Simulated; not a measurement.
# Co2Ti2O6, PBE +U: a self-consistent calculation at fixed positions

Program: an electronic-structure code (development build), plane waves with its own PAW datasets. The cell is a known structure type with other elements put in, at an estimated volume. It was generated, and needn't be a real material.

## Input

Lengths are in Å, energies in eV and positions fractional. Keys for the starting density, mixing and convergence are left out.

```yaml
crystal:
  lattice:
    - [2.52837804, 4.37927681, 0.0]
    - [-2.52837804, 4.37927681, 0.0]
    - [0.0, -2.91951788, 4.52712019]
  atoms:
    - { symbol: Co, position: [0.2871, 0.2871, 0.8613] }
    - { symbol: Co, position: [0.7871, 0.7871, 0.3613] }
    - { symbol: Ti, position: [0.0, 0.0, 0.0] }
    - { symbol: Ti, position: [0.5, 0.5, 0.5] }
    - { symbol: O, position: [0.109, 0.3638, 0.1923] }
    - { symbol: O, position: [0.7195, 0.109, 0.1923] }
    - { symbol: O, position: [0.3638, 0.7195, 0.1923] }
    - { symbol: O, position: [0.2195, 0.8638, 0.6923] }
    - { symbol: O, position: [0.8638, 0.609, 0.6923] }
    - { symbol: O, position: [0.609, 0.2195, 0.6923] }
kpoints:
  mp_grid: { grid: [4, 4, 4], shift: [0.0, 0.0, 0.0] }
magnetization:
  spin_polarized: true
scf:
  occupations: { method: fermi_dirac }
hamiltonian:
  pseudopotentials: { kind: paw }
  xc: pbe
  hubbard:
    projectors: all-electron-ortho-atomic
    sites:
      - { species: Co, l: d, u_eff: 1.69 }
      - { species: Ti, l: d, u_eff: 4.52 }
basis:
  ecutwfc: 420
```

## Result

- Free energy: -18653.3750 eV per cell, -1865.3375 eV per atom (its zero depends on the PAW datasets)
- Energy extrapolated to zero smearing: -18653.3747 eV per cell
- Valence electrons: 94
- k-points at the start of the run: 36 (the crystal's symmetry wasn't imposed)
- Spin: collinear
- Total spin moment of the cell: about 0.0 μB

Electrons near each atom are the smooth valence density's integral over a sphere (radii in Å: Co 1.39, Ti 1.40, O 0.95). The spheres may overlap, only waves up to 11 Å⁻¹ are summed, and the values aren't ionic charges. The spin moments are the program's own, from other spheres that don't overlap.

| Atom | Electrons | Spin moment, μB |
|---|---|---|
| Co 1 | 16.64 | -2.44 |
| Co 2 | 16.64 | 2.44 |
| Ti 3 | 12.00 | 0.03 |
| Ti 4 | 12.00 | -0.03 |
| O 5 | 5.79 | -0.01 |
| O 6 | 5.79 | -0.01 |
| O 7 | 5.79 | -0.01 |
| O 8 | 5.79 | 0.01 |
| O 9 | 5.79 | 0.01 |
| O 10 | 5.79 | 0.01 |

Long-wave Fourier components of the smooth valence density, as the integral over the cell of the density times exp(-iG·r), in electrons:

| h k l | d, Å | Re | Im |
|---|---|---|---|
| 1 0 -1 | 3.680 | -4.41 | -14.3 |
| 0 1 -1 | 3.680 | -4.41 | -14.3 |
| 1 1 0 | 3.680 | -4.41 | 14.3 |
| 0 1 1 | 2.683 | 23.6 | -19.6 |
| 1 0 1 | 2.683 | 23.6 | -19.6 |
| 1 1 -2 | 2.683 | 23.6 | 19.6 |
| 1 -1 0 | 2.528 | 23.7 | 0.00 |
| 2 1 -1 | 2.528 | 23.7 | 0.00 |
| 1 2 -1 | 2.528 | 23.7 | 0.00 |
| 0 0 2 | 2.264 | -8.57 | 6.73 |
| 1 -1 1 | 2.207 | 15.7 | 5.97 |
| 1 -1 -1 | 2.207 | -15.7 | 5.97 |
| 2 1 -2 | 2.207 | 15.7 | -5.97 |
| 1 2 -2 | 2.207 | -15.7 | 5.97 |

This state isn't known to be the ground state.
